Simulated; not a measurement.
# Si2S2Hf2, r2SCAN: a self-consistent calculation at fixed positions

Program: an electronic-structure code (development build), plane waves with its own PAW datasets. The cell is strained, with displaced atoms. It was generated, and needn't be a real material.

## Input

Lengths are in Å, energies in eV and positions fractional. Keys for the starting density, mixing and convergence are left out.

```yaml
crystal:
  lattice:
    - [3.558405, -0.026577, 0.01924]
    - [-0.026577, 3.517678, 0.050338]
    - [0.043727, 0.114404, 8.101169]
  atoms:
    - { symbol: Si, position: [0.957606, 0.998234, 0.996136] }
    - { symbol: Si, position: [0.504985, 0.459755, 0.008779] }
    - { symbol: S, position: [0.994106, 0.548197, 0.580682] }
    - { symbol: S, position: [0.439887, 0.026425, 0.404754] }
    - { symbol: Hf, position: [0.010587, 0.467229, 0.284332] }
    - { symbol: Hf, position: [0.554786, 0.975568, 0.716278] }
kpoints:
  mp_grid: { grid: [5, 5, 3], shift: [0.5, 0.0, 0.5] }
magnetization:
  spin_polarized: false
scf:
  occupations: { method: fermi_dirac }
  lower_state_search: "off"
hamiltonian:
  pseudopotentials: { kind: paw }
  xc: r2scan
basis:
  ecutwfc: 500
```

## Result

- Free energy: -34561.4338 eV per cell, -5760.2390 eV per atom (its zero depends on the PAW datasets)
- Energy extrapolated to zero smearing: -34561.4196 eV per cell
- Valence electrons: 72
- k-points at the start of the run: 38
- Spin: not polarised

Electrons near each atom are the smooth valence density's integral over a sphere (radii in Å: Si 1.40, S 1.32, Hf 1.40). The spheres may overlap, only waves up to 11 Å⁻¹ are summed, and the values aren't ionic charges.

| Atom | Electrons |
|---|---|
| Si 1 | 3.61 |
| Si 2 | 3.61 |
| S 3 | 5.66 |
| S 4 | 5.66 |
| Hf 5 | 24.12 |
| Hf 6 | 23.99 |

Long-wave Fourier components of the smooth valence density, as the integral over the cell of the density times exp(-iG·r), in electrons:

| h k l | d, Å | Re | Im |
|---|---|---|---|
| 0 0 1 | 8.098 | -12.6 | -0.51 |
| 0 0 2 | 4.049 | -29.7 | 0.35 |
| 1 0 0 | 3.558 | 1.30 | 4.62 |
| 0 1 0 | 3.516 | 0.32 | -0.95 |
| 1 0 1 | 3.271 | -8.66 | -31.3 |
| 0 1 1 | 3.260 | -7.04 | 31.7 |
| 1 0 -1 | 3.244 | 7.30 | 31.6 |
| 0 1 -1 | 3.192 | 7.22 | -32.3 |
| 0 0 3 | 2.699 | 21.0 | -0.10 |
| 0 1 2 | 2.693 | 2.85 | -8.47 |
| 1 0 2 | 2.688 | 3.10 | 5.37 |
| 1 0 -2 | 2.658 | -3.90 | -13.2 |
| 0 1 -2 | 2.618 | -3.67 | 9.94 |
| 1 -1 0 | 2.520 | -30.4 | 9.85 |

This state isn't known to be the ground state.
